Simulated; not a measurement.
# Pd7Ge4Zn3, PBE: a self-consistent calculation at fixed positions

Program: an electronic-structure code (development build), plane waves with its own PAW datasets. The cell is a known structure type with other elements put in, then strained and with its atoms displaced. It was generated, and needn't be a real material.

## Input

Lengths are in Å, energies in eV and positions fractional. Keys for the starting density, mixing and convergence are left out.

```yaml
crystal:
  lattice:
    - [5.9906, 3.465447, 1.98576]
    - [-5.72317, 3.216315, 1.578495]
    - [-0.082039, -6.640102, 1.702851]
  atoms:
    - { symbol: Pd, position: [0.436066, 0.449867, 0.477194] }
    - { symbol: Ge, position: [0.505119, 0.647751, 0.915847] }
    - { symbol: Ge, position: [0.900098, 0.499446, 0.693512] }
    - { symbol: Ge, position: [0.628148, 0.849795, 0.490753] }
    - { symbol: Ge, position: [0.056481, 0.026423, 0.044332] }
    - { symbol: Pd, position: [0.832914, 0.608212, 0.057278] }
    - { symbol: Pd, position: [0.014754, 0.814294, 0.591009] }
    - { symbol: Pd, position: [0.669817, 0.080715, 0.875025] }
    - { symbol: Zn, position: [0.557526, 0.355348, 0.091964] }
    - { symbol: Zn, position: [0.077686, 0.512102, 0.326423] }
    - { symbol: Zn, position: [0.343547, 0.024541, 0.493823] }
    - { symbol: Pd, position: [0.153814, 0.388589, 0.050033] }
    - { symbol: Pd, position: [0.949556, 0.136892, 0.375528] }
    - { symbol: Pd, position: [0.433516, 0.031387, 0.192027] }
kpoints:
  mp_grid: { grid: [4, 4, 4], shift: [0.5, 0.0, 0.0] }
magnetization:
  spin_polarized: false
scf:
  occupations: { method: fermi_dirac }
  lower_state_search: "off"
hamiltonian:
  pseudopotentials: { kind: paw }
  xc: pbe
basis:
  ecutwfc: 420
```

## Result

- Free energy: -75946.8362 eV per cell, -5424.7740 eV per atom (its zero depends on the PAW datasets)
- Energy extrapolated to zero smearing: -75946.7483 eV per cell
- Valence electrons: 218
- k-points at the start of the run: 32
- Spin: not polarised

Electrons near each atom are the smooth valence density's integral over a sphere (radii in Å: Pd 1.40, Ge 1.40, Zn 1.40). The spheres may overlap, only waves up to 11 Å⁻¹ are summed, and the values aren't ionic charges.

| Atom | Electrons |
|---|---|
| Pd 1 | 17.82 |
| Ge 2 | 13.12 |
| Ge 3 | 13.01 |
| Ge 4 | 13.28 |
| Ge 5 | 13.72 |
| Pd 6 | 17.80 |
| Pd 7 | 17.49 |
| Pd 8 | 17.74 |
| Zn 9 | 11.78 |
| Zn 10 | 12.20 |
| Zn 11 | 11.59 |
| Pd 12 | 17.85 |
| Pd 13 | 17.38 |
| Pd 14 | 17.51 |

Long-wave Fourier components of the smooth valence density, as its integral over the cell times exp(-iG·r), in electrons:

| h k l | d, Å | Re | Im |
|---|---|---|---|
| 1 0 -1 | 5.886 | 16.6 | 10.7 |
| 1 -1 0 | 5.842 | 5.25 | -3.04 |
| 0 1 -1 | 5.677 | 8.86 | -10.1 |
| 1 0 0 | 4.814 | 4.93 | 7.19 |
| 0 0 1 | 4.625 | 5.34 | -19.7 |
| 0 1 0 | 4.546 | -0.56 | -4.49 |
| 1 -1 1 | 3.702 | 1.03 | -4.27 |
| 1 1 -1 | 3.643 | -0.34 | -17.3 |
| 1 -1 -1 | 3.555 | -4.41 | 3.38 |
| 2 -1 -1 | 3.424 | -5.45 | 13.2 |
| 1 1 -2 | 3.325 | 9.69 | -21.1 |
| 1 -2 1 | 3.301 | 2.30 | -4.87 |
| 2 -1 0 | 3.219 | 1.75 | -10.4 |
| 2 0 -1 | 3.207 | -18.7 | -14.5 |

This state isn't known to be the ground state.
